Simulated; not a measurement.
# Cs2Sb4Ir4, a composed functional: a self-consistent calculation at fixed positions

Program: an electronic-structure code (development build), plane waves with its own PAW datasets. The cell is a known structure type with other elements put in, at an estimated volume. It was generated, and needn't be a real material.

## Input

Lengths are in Å, energies in eV and positions fractional. Keys for the starting density, mixing and convergence are left out.

```yaml
crystal:
  lattice:
    - [0.0, 5.739017, 3.678121]
    - [0.0, -5.739017, 3.678121]
    - [6.543968, 0.0, -3.678121]
  atoms:
    - { symbol: Cs, position: [0.0, 0.0, 0.0] }
    - { symbol: Cs, position: [0.75, 0.25, 0.5] }
    - { symbol: Sb, position: [0.323, 0.677, 0.0] }
    - { symbol: Sb, position: [0.677, 0.323, 0.0] }
    - { symbol: Sb, position: [0.427, 0.573, 0.5] }
    - { symbol: Sb, position: [0.073, 0.927, 0.5] }
    - { symbol: Ir, position: [0.3698, 0.3698, 0.7396] }
    - { symbol: Ir, position: [0.6302, 0.6302, 0.2604] }
    - { symbol: Ir, position: [0.3802, 0.8802, 0.7604] }
    - { symbol: Ir, position: [0.1198, 0.6198, 0.2396] }
kpoints:
  mp_grid: { grid: [2, 2, 2], shift: [0, 0, 0] }
magnetization:
  spin_polarized: false
scf:
  occupations: { method: fermi_dirac }
hamiltonian:
  pseudopotentials: { kind: paw }
  xc:
    exchange: pbe
    correlation: pbe
    exx: { coeff: 0.474, omega: 0.206 }
basis:
  ecutwfc: 420
```

## Result

The hybrid ran on the mesh above. Its free energy and density were then corrected to a 3×3×3 mesh, by adding the change that a PBE run showed between the two meshes.

- Free energy: -85086.1694 eV per cell, -8508.6169 eV per atom (its zero depends on the PAW datasets)
- Valence electrons: 146
- k-points at the start of the run: 5
- Spin: not polarised

Electrons near each atom are the smooth valence density's integral over a sphere (radii in Å: Cs 1.40, Sb 1.40, Ir 1.40). The spheres may overlap, only waves up to 11 Å⁻¹ are summed, and the values aren't ionic charges.

| Atom | Electrons |
|---|---|
| Cs 1 | 6.72 |
| Cs 2 | 6.72 |
| Sb 3 | 13.23 |
| Sb 4 | 13.23 |
| Sb 5 | 13.23 |
| Sb 6 | 13.23 |
| Ir 7 | 16.07 |
| Ir 8 | 16.07 |
| Ir 9 | 16.07 |
| Ir 10 | 16.07 |

Long-wave Fourier components of the smooth valence density, as its integral over the cell times exp(-iG·r), in electrons:

| h k l | d, Å | Re | Im |
|---|---|---|---|
| 0 1 0 | 5.598 | -24.6 | 24.6 |
| 0 1 -1 | 5.598 | -24.6 | -24.6 |
| 1 0 0 | 5.598 | -24.6 | -24.6 |
| 1 0 -1 | 5.598 | -24.6 | 24.6 |
| 1 -1 1 | 4.315 | -20.5 | 0.00 |
| 1 -1 -1 | 4.315 | -20.5 | 0.00 |
| 0 1 1 | 3.567 | 13.2 | 13.2 |
| 0 1 -2 | 3.567 | 13.2 | -13.2 |
| 1 0 1 | 3.567 | 13.2 | -13.2 |
| 1 0 -2 | 3.567 | 13.2 | 13.2 |
| 1 -2 0 | 3.286 | 7.18 | -7.18 |
| 1 -2 1 | 3.286 | 7.18 | 7.18 |
| 2 -1 0 | 3.286 | 7.18 | -7.18 |
| 2 -1 -1 | 3.286 | 7.18 | 7.18 |

This state isn't known to be the ground state.
